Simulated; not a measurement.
# Ag3BO3, PBE: a self-consistent calculation at fixed positions

Program: an electronic-structure code (development build), plane waves with its own PAW datasets. The cell matches entry 1509905 of the Crystallography Open Database, at 1.015 times its volume per atom.

## Input

Lengths are in Å, energies in eV and positions fractional. Keys for the starting density, mixing and convergence are left out.

```yaml
crystal:
  lattice:
    - [4.961735, 2.86466, 1.132761]
    - [-4.961735, 2.86466, 1.132761]
    - [0.0, -5.729319, 1.132761]
  atoms:
    - { symbol: Ag, position: [0.5005, 0.4995, 0.0] }
    - { symbol: Ag, position: [0.0, 0.5005, 0.4995] }
    - { symbol: Ag, position: [0.4995, 0.0, 0.5005] }
    - { symbol: B, position: [0.0, 0.0, 0.0] }
    - { symbol: O, position: [0.862, 0.138, 0.0] }
    - { symbol: O, position: [0.0, 0.862, 0.138] }
    - { symbol: O, position: [0.138, 0.0, 0.862] }
kpoints:
  mp_grid: { grid: [6, 6, 6], shift: [0.5, 0.5, 0.5] }
magnetization:
  spin_polarized: false
scf:
  occupations: { method: fermi_dirac }
  lower_state_search: "off"
hamiltonian:
  pseudopotentials: { kind: paw }
  xc: pbe
basis:
  ecutwfc: 420
```

## Result

- Free energy: -24628.2880 eV per cell, -3518.3269 eV per atom (its zero depends on the PAW datasets)
- Energy extrapolated to zero smearing: -24628.2770 eV per cell
- Valence electrons: 78
- k-points at the start of the run: 28
- Spin: not polarised

Electrons near each atom are the smooth valence density's integral over a sphere (radii in Å: Ag 1.40, B 1.15, O 0.95). The spheres may overlap, only waves up to 11 Å⁻¹ are summed, and the values aren't ionic charges.

| Atom | Electrons |
|---|---|
| Ag 1 | 18.01 |
| Ag 2 | 18.01 |
| Ag 3 | 18.01 |
| B 4 | 5.42 |
| O 5 | 5.84 |
| O 6 | 5.84 |
| O 7 | 5.84 |

Long-wave Fourier components of the smooth valence density, as its integral over the cell times exp(-iG·r), in electrons:

| h k l | d, Å | Re | Im |
|---|---|---|---|
| 0 1 -1 | 4.962 | -7.90 | -3.10 |
| 1 0 -1 | 4.962 | -7.90 | 3.10 |
| 1 -1 0 | 4.962 | -7.90 | -3.10 |
| 0 0 1 | 3.160 | -1.19 | 0.00 |
| 0 1 0 | 3.160 | -1.19 | 0.00 |
| 1 0 0 | 3.160 | -1.19 | 0.00 |
| 1 1 -2 | 2.865 | -14.2 | 0.00 |
| 1 -2 1 | 2.865 | -14.2 | 0.00 |
| 2 -1 -1 | 2.865 | -14.2 | 0.00 |
| 1 1 -1 | 2.666 | 38.3 | 0.00 |
| 1 -1 1 | 2.666 | 38.3 | 0.00 |
| 1 -1 -1 | 2.666 | 38.3 | 0.00 |
| 0 2 -2 | 2.481 | 28.3 | -8.89 |
| 2 0 -2 | 2.481 | 28.3 | 8.89 |

This state isn't known to be the ground state.
